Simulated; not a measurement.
# Sb2Na2Ti2O, r2SCAN with spin-orbit coupling: a self-consistent calculation at fixed positions

Program: an electronic-structure code (development build), plane waves with its own PAW datasets. The cell is strained, with displaced atoms. It was generated, and needn't be a real material.

## Input

Lengths are in Å, energies in eV and positions fractional. Keys for the starting density, mixing and convergence are left out.

```yaml
crystal:
  lattice:
    - [0.009131, 4.363869, -0.059718]
    - [4.222275, 0.009131, -0.006664]
    - [2.128989, 2.305558, -8.35421]
  atoms:
    - { symbol: Sb, position: [0.122751, 0.117199, 0.763581] }
    - { symbol: Sb, position: [0.87575, 0.885491, 0.240677] }
    - { symbol: Na, position: [0.332731, 0.318736, 0.360577] }
    - { symbol: Na, position: [0.682347, 0.679983, 0.636284] }
    - { symbol: Ti, position: [0.501439, 0.002449, 0.001238], spin: 1, spin_axis: [0.23856, 0.25835, -0.93613] }
    - { symbol: Ti, position: [0.010854, 0.498348, 0.99964], spin: 1, spin_axis: [0.23856, 0.25835, -0.93613] }
    - { symbol: O, position: [0.50431, 0.508717, 0.998847] }
kpoints:
  mp_grid: { grid: [4, 5, 2], shift: [0.5, 0.0, 0.5] }
magnetization:
  noncollinear: true
  spin_orbit: true
scf:
  occupations: { method: fermi_dirac }
hamiltonian:
  pseudopotentials: { kind: paw_fr }
  xc: r2scan
basis:
  ecutwfc: 500
```

## Result

- Free energy: -21535.5317 eV per cell, -3076.5045 eV per atom (its zero depends on the PAW datasets)
- Energy extrapolated to zero smearing: -21535.4946 eV per cell
- Valence electrons: 78
- k-points at the start of the run: 40
- Spin: spinor wavefunctions
- Total spin moment of the cell: about (0.4, 0.4, -1.6) μB

Electrons near each atom are the smooth valence density's integral over a sphere (radii in Å: Sb 1.40, Na 1.40, Ti 1.40, O 0.95). The spheres may overlap, only waves up to 11 Å⁻¹ are summed, and the values aren't ionic charges. The spin moments are the program's own, under a smooth weight round each atom that overlaps its neighbours', so an atom can show some of a neighbour's spin and they needn't add up to the total.

| Atom | Electrons | Spin moment (x, y, z), μB |
|---|---|---|
| Sb 1 | 13.27 | -0.01, -0.01, 0.03 |
| Sb 2 | 13.27 | -0.01, -0.01, 0.03 |
| Na 3 | 8.24 | 0.00, 0.00, 0.00 |
| Na 4 | 8.23 | 0.00, 0.00, 0.00 |
| Ti 5 | 10.85 | 0.16, 0.17, -0.63 |
| Ti 6 | 10.80 | 0.16, 0.18, -0.64 |
| O 7 | 5.69 | 0.01, 0.01, -0.04 |

Long-wave Fourier components of the smooth valence density, as its integral over the cell times exp(-iG·r), in electrons:

| h k l | d, Å | Re | Im |
|---|---|---|---|
| 0 0 1 | 8.319 | 18.9 | -0.15 |
| 1 0 1 | 4.249 | 6.12 | -0.28 |
| 1 0 0 | 4.191 | 4.13 | 0.00 |
| 0 0 2 | 4.159 | -1.61 | 0.53 |
| 0 1 1 | 4.096 | 4.67 | -0.52 |
| 0 1 0 | 4.090 | 5.25 | -0.12 |
| 1 0 2 | 3.476 | -3.59 | -0.36 |
| 1 0 -1 | 3.383 | -3.92 | -1.40 |
| 0 1 2 | 3.364 | -3.93 | 0.59 |
| 0 1 -1 | 3.354 | -3.22 | 0.03 |
| 1 1 1 | 3.040 | 21.3 | -0.46 |
| 1 -1 0 | 3.028 | 21.2 | 0.21 |
| 1 1 2 | 2.876 | -17.2 | 0.53 |
| 1 -1 1 | 2.861 | -16.3 | 1.07 |

This state isn't known to be the ground state.
